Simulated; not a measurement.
# La2Tl2Ge6, r2SCAN: a self-consistent calculation at fixed positions

Program: an electronic-structure code (development build), plane waves with its own PAW datasets. The cell is a known structure type with other elements put in, then strained and with its atoms displaced. It was generated, and needn't be a real material.

## Input

Lengths are in Å, energies in eV and positions fractional. Keys for the starting density, mixing and convergence are left out.

```yaml
crystal:
  lattice:
    - [3.415622, 5.661863, 0.118182]
    - [-3.367, 5.63379, 0.217773]
    - [-0.092614, 0.180375, 6.18998]
  atoms:
    - { symbol: La, position: [0.324516, 0.355542, 0.726834] }
    - { symbol: La, position: [0.677711, 0.699878, 0.25292] }
    - { symbol: Tl, position: [0.039426, 0.918831, 0.03374] }
    - { symbol: Tl, position: [0.977669, 0.03071, 0.467113] }
    - { symbol: Ge, position: [0.233834, 0.201719, 0.234997] }
    - { symbol: Ge, position: [0.794197, 0.41393, 0.763862] }
    - { symbol: Ge, position: [0.60351, 0.218884, 0.274074] }
    - { symbol: Ge, position: [0.828611, 0.784061, 0.780514] }
    - { symbol: Ge, position: [0.186089, 0.628519, 0.247847] }
    - { symbol: Ge, position: [0.375036, 0.810565, 0.744482] }
kpoints:
  mp_grid: { grid: [3, 3, 3], shift: [0.5, 0.5, 0.0] }
magnetization:
  spin_polarized: false
scf:
  occupations: { method: methfessel_paxton, width: 0.1447 }
  lower_state_search: "off"
hamiltonian:
  pseudopotentials: { kind: paw }
  xc: r2scan
basis:
  ecutwfc: 500
```

## Result

- Free energy: -61260.8511 eV per cell, -6126.0851 eV per atom (its zero depends on the PAW datasets)
- Energy extrapolated to zero smearing: -61260.8511 eV per cell
- Valence electrons: 132
- k-points at the start of the run: 14
- Spin: not polarised

Electrons near each atom are the smooth valence density's integral over a sphere (radii in Å: La 1.40, Tl 1.40, Ge 1.40). The spheres may overlap, only waves up to 11 Å⁻¹ are summed, and the values aren't ionic charges.

| Atom | Electrons |
|---|---|
| La 1 | 8.15 |
| La 2 | 8.16 |
| Tl 3 | 11.90 |
| Tl 4 | 11.54 |
| Ge 5 | 12.93 |
| Ge 6 | 12.83 |
| Ge 7 | 13.02 |
| Ge 8 | 12.99 |
| Ge 9 | 13.51 |
| Ge 10 | 12.86 |

Long-wave Fourier components of the smooth valence density, as its integral over the cell times exp(-iG·r), in electrons:

| h k l | d, Å | Re | Im |
|---|---|---|---|
| 0 0 1 | 6.180 | 1.15 | -4.72 |
| 1 0 0 | 5.837 | 10.6 | -3.25 |
| 0 1 0 | 5.786 | 6.58 | 6.68 |
| 1 1 0 | 5.640 | 9.48 | 6.18 |
| 0 1 1 | 4.347 | -19.0 | 2.49 |
| 1 1 1 | 4.294 | 17.7 | -0.97 |
| 1 0 1 | 4.253 | -13.4 | -1.89 |
| 1 0 -1 | 4.233 | 20.1 | -1.74 |
| 0 1 -1 | 4.111 | 16.9 | 14.7 |
| 1 1 -1 | 4.049 | -23.8 | 2.97 |
| 1 -1 0 | 3.390 | 7.91 | -12.3 |
| 2 1 0 | 3.302 | 11.3 | 3.35 |
| 1 2 0 | 3.275 | 9.34 | 2.96 |
| 0 0 2 | 3.090 | -52.5 | 4.39 |

This state isn't known to be the ground state.
